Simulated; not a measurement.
# AsS4Li2, PBE: a self-consistent calculation at fixed positions

Program: an electronic-structure code (development build), plane waves with its own PAW datasets. The cell is a crystal's, with a point defect. It was generated, and needn't be a real material.

## Input

Lengths are in Å, energies in eV and positions fractional. Keys for the starting density, mixing and convergence are left out.

```yaml
crystal:
  lattice:
    - [-3.329961, 3.388781, 3.95407]
    - [3.379503, -3.442825, 4.041131]
    - [3.293981, 3.406845, -3.999493]
  atoms:
    - { symbol: As, position: [0.497269, 0.49832, 0.000237] }
    - { symbol: S, position: [0.477716, 0.45915, 0.620268] }
    - { symbol: S, position: [0.533697, 0.131343, 0.989494] }
    - { symbol: S, position: [0.875823, 0.867348, 0.406665] }
    - { symbol: S, position: [0.122842, 0.518725, 0.988385] }
    - { symbol: Li, position: [0.753256, 0.247674, 0.493411] }
    - { symbol: Li, position: [0.240941, 0.759776, 0.505648] }
kpoints:
  mp_grid: { grid: [4, 4, 4], shift: [0.0, 0.5, 0.0] }
magnetization:
  spin_polarized: false
scf:
  occupations: { method: fermi_dirac }
  lower_state_search: "off"
hamiltonian:
  pseudopotentials: { kind: paw }
  xc: pbe
basis:
  ecutwfc: 420
```

## Result

- Free energy: -8876.4983 eV per cell, -1268.0712 eV per atom (its zero depends on the PAW datasets)
- Energy extrapolated to zero smearing: -8876.4033 eV per cell
- Valence electrons: 45
- k-points at the start of the run: 32
- Spin: not polarised

Electrons near each atom are the smooth valence density's integral over a sphere (radii in Å: As 1.40, S 1.32, Li 1.40). The spheres may overlap, only waves up to 11 Å⁻¹ are summed, and the values aren't ionic charges.

| Atom | Electrons |
|---|---|
| As 1 | 14.15 |
| S 2 | 5.23 |
| S 3 | 5.17 |
| S 4 | 5.15 |
| S 5 | 5.16 |
| Li 6 | 2.67 |
| Li 7 | 2.68 |

Long-wave Fourier components of the smooth valence density, as its integral over the cell times exp(-iG·r), in electrons:

| h k l | d, Å | Re | Im |
|---|---|---|---|
| 0 1 -1 | 5.212 | -16.2 | -0.08 |
| 0 1 0 | 5.154 | -15.1 | -0.74 |
| 1 0 0 | 5.144 | -14.8 | 0.14 |
| 1 0 -1 | 5.092 | -15.8 | 0.29 |
| 1 -1 0 | 4.786 | 9.52 | -0.72 |
| 0 0 1 | 4.736 | 9.72 | 1.16 |
| 1 1 -1 | 3.997 | 0.03 | 0.15 |
| 1 -1 1 | 3.397 | 4.74 | 0.79 |
| 1 -1 -1 | 3.336 | 4.56 | 0.67 |
| 0 2 -1 | 3.096 | 14.0 | -8.61 |
| 1 1 -2 | 3.055 | 12.9 | 8.75 |
| 1 1 0 | 3.054 | 13.1 | 8.45 |
| 2 0 -1 | 3.041 | 13.1 | -7.99 |
| 1 -2 1 | 2.859 | -8.55 | -4.98 |

This state isn't known to be the ground state.
